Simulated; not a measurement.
# Os, PBE: a self-consistent calculation at fixed positions

Program: an electronic-structure code (development build), plane waves with its own PAW datasets. The cell is a known structure type with other elements put in, then strained and with its atoms displaced. It was generated, and needn't be a real material.

## Input

Lengths are in Å, energies in eV and positions fractional. Keys for the starting density, mixing and convergence are left out.

```yaml
crystal:
  lattice:
    - [-0.012624, 1.832709, 1.832511]
    - [1.802668, 0.003464, 1.816424]
    - [1.818888, 1.832841, -0.012756]
  atoms:
    - { symbol: Os, position: [0.014309, 0.981387, 0.028234] }
kpoints:
  mp_grid: { grid: [8, 8, 8], shift: [0.0, 0.5, 0.0] }
magnetization:
  spin_polarized: false
scf:
  occupations: { method: fermi_dirac }
  lower_state_search: "off"
hamiltonian:
  pseudopotentials: { kind: paw }
  xc: pbe
basis:
  ecutwfc: 420
```

## Result

- Free energy: -11383.8709 eV per cell, -11383.8709 eV per atom (its zero depends on the PAW datasets)
- Energy extrapolated to zero smearing: -11383.8590 eV per cell
- Valence electrons: 16
- k-points at the start of the run: 256
- Spin: not polarised

Electrons near each atom are the smooth valence density's integral over a sphere (radii in Å: Os 1.40). The spheres may overlap, only waves up to 11 Å⁻¹ are summed, and the values aren't ionic charges.

| Atom | Electrons |
|---|---|
| Os 1 | 15.82 |

Long-wave Fourier components of the smooth valence density, as its integral over the cell times exp(-iG·r), in electrons:

| h k l | d, Å | Re | Im |
|---|---|---|---|
| 0 0 1 | 2.120 | 5.55 | -1.00 |
| 1 0 0 | 2.120 | 5.62 | -0.51 |
| 1 1 1 | 2.100 | 5.48 | -0.83 |
| 0 1 0 | 2.095 | 5.49 | 0.65 |
| 1 0 1 | 1.831 | 4.09 | -1.12 |
| 1 1 0 | 1.831 | 4.24 | 0.12 |
| 0 1 1 | 1.817 | 4.16 | -0.25 |
| 1 0 -1 | 1.300 | 1.57 | 0.14 |
| 2 1 1 | 1.296 | 1.50 | -0.37 |
| 0 1 -1 | 1.293 | 1.47 | 0.45 |
| 1 1 2 | 1.291 | 1.45 | -0.49 |
| 1 -1 0 | 1.288 | 1.48 | -0.31 |
| 1 2 1 | 1.280 | 1.47 | -0.05 |
| 2 1 0 | 1.108 | 0.68 | -0.04 |

This state isn't known to be the ground state.
